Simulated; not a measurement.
# Nb3Sm, PBE: a self-consistent calculation at fixed positions

Program: an electronic-structure code (development build), plane waves with its own PAW datasets. The cell is a known structure type with other elements put in, then strained and with its atoms displaced. It was generated, and needn't be a real material.

## Input

Lengths are in Å, energies in eV and positions fractional. Keys for the starting density, mixing and convergence are left out.

```yaml
crystal:
  lattice:
    - [-0.109525, 3.736497, 3.652251]
    - [3.490786, -0.009683, 3.552409]
    - [3.590771, 3.736639, -0.109668]
  atoms:
    - { symbol: Nb, position: [0.508189, 0.484842, 0.48964] }
    - { symbol: Sm, position: [0.014086, 0.958113, 0.039963] }
    - { symbol: Nb, position: [0.236573, 0.274432, 0.242988] }
    - { symbol: Nb, position: [0.772872, 0.764249, 0.740386] }
kpoints:
  mp_grid: { grid: [4, 4, 4], shift: [0.5, 0.5, 0.0] }
magnetization:
  spin_polarized: false
scf:
  occupations: { method: fermi_dirac }
  lower_state_search: "off"
hamiltonian:
  pseudopotentials: { kind: paw }
  xc: pbe
basis:
  ecutwfc: 420
```

## Result

- Free energy: -21894.7724 eV per cell, -5473.6931 eV per atom (its zero depends on the PAW datasets)
- Energy extrapolated to zero smearing: -21894.3958 eV per cell
- Valence electrons: 55
- k-points at the start of the run: 32
- Spin: not polarised

Electrons near each atom are the smooth valence density's integral over a sphere (radii in Å: Nb 1.40, Sm 1.40). The spheres may overlap, only waves up to 11 Å⁻¹ are summed, and the values aren't ionic charges.

| Atom | Electrons |
|---|---|
| Nb 1 | 11.04 |
| Sm 2 | 13.84 |
| Nb 3 | 11.12 |
| Nb 4 | 11.09 |

Long-wave Fourier components of the smooth valence density, as its integral over the cell times exp(-iG·r), in electrons:

| h k l | d, Å | Re | Im |
|---|---|---|---|
| 0 0 1 | 4.312 | 1.72 | -3.49 |
| 1 0 0 | 4.312 | 4.32 | -0.61 |
| 0 1 0 | 4.153 | 1.26 | 2.14 |
| 1 1 1 | 4.138 | 0.88 | -1.71 |
| 1 0 1 | 3.741 | 1.60 | -3.79 |
| 1 1 0 | 3.653 | 2.16 | 4.67 |
| 0 1 1 | 3.591 | 2.01 | 2.57 |
| 1 0 -1 | 2.638 | 24.5 | -0.39 |
| 0 1 -1 | 2.617 | 23.2 | 1.87 |
| 2 1 1 | 2.610 | 23.9 | -2.32 |
| 1 -1 0 | 2.594 | 23.4 | -2.34 |
| 1 1 2 | 2.587 | 23.5 | -1.91 |
| 1 2 1 | 2.490 | 22.3 | 0.06 |
| 1 0 2 | 2.255 | -0.29 | -3.82 |

This state isn't known to be the ground state.
